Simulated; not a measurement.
# Si2TbCu2, PBE: a self-consistent calculation at fixed positions

Program: an electronic-structure code (development build), plane waves with its own PAW datasets. The cell is a known structure type with other elements put in, then strained and with its atoms displaced. It was generated, and needn't be a real material.

## Input

Lengths are in Å, energies in eV and positions fractional. Keys for the starting density, mixing and convergence are left out.

```yaml
crystal:
  lattice:
    - [0.091788, 3.970463, -0.038723]
    - [4.250917, 0.091788, 0.004251]
    - [2.166047, 2.079464, -5.202394]
  atoms:
    - { symbol: Si, position: [0.452019, 0.325033, 0.23503] }
    - { symbol: Si, position: [0.606771, 0.67546, 0.774767] }
    - { symbol: Tb, position: [0.921805, 0.003544, 0.016923] }
    - { symbol: Cu, position: [0.740675, 0.253753, 0.499302] }
    - { symbol: Cu, position: [0.242555, 0.784648, 0.472465] }
kpoints:
  mp_grid: { grid: [5, 5, 4], shift: [0.0, 0.0, 0.0] }
magnetization:
  spin_polarized: false
scf:
  occupations: { method: fermi_dirac }
  lower_state_search: "off"
hamiltonian:
  pseudopotentials: { kind: paw }
  xc: pbe
basis:
  ecutwfc: 420
```

## Result

- Free energy: -24461.9706 eV per cell, -4892.3941 eV per atom (its zero depends on the PAW datasets)
- Energy extrapolated to zero smearing: -24461.5608 eV per cell
- Valence electrons: 65
- k-points at the start of the run: 51
- Spin: not polarised

Electrons near each atom are the smooth valence density's integral over a sphere (radii in Å: Si 1.40, Tb 1.40, Cu 1.40). The spheres may overlap, only waves up to 11 Å⁻¹ are summed, and the values aren't ionic charges.

| Atom | Electrons |
|---|---|
| Si 1 | 3.69 |
| Si 2 | 3.36 |
| Tb 3 | 16.93 |
| Cu 4 | 18.67 |
| Cu 5 | 18.66 |

Long-wave Fourier components of the smooth valence density, as its integral over the cell times exp(-iG·r), in electrons:

| h k l | d, Å | Re | Im |
|---|---|---|---|
| 0 0 1 | 5.184 | -17.9 | -4.75 |
| 0 1 0 | 3.934 | 15.3 | -0.70 |
| 0 1 1 | 3.927 | 9.66 | -1.67 |
| 1 0 1 | 3.729 | 8.04 | 5.21 |
| 1 0 0 | 3.682 | 8.53 | 6.93 |
| 1 1 1 | 2.966 | -16.2 | 3.02 |
| 1 -1 0 | 2.837 | -16.8 | 0.26 |
| 0 1 -1 | 2.684 | 6.95 | 1.98 |
| 0 1 2 | 2.677 | 8.57 | -2.59 |
| 1 0 2 | 2.631 | 15.3 | 3.62 |
| 0 0 2 | 2.592 | 35.0 | 2.61 |
| 1 1 2 | 2.588 | 37.0 | 5.45 |
| 1 0 -1 | 2.582 | 11.3 | 5.59 |
| 1 1 0 | 2.561 | 35.7 | 2.82 |

This state isn't known to be the ground state.
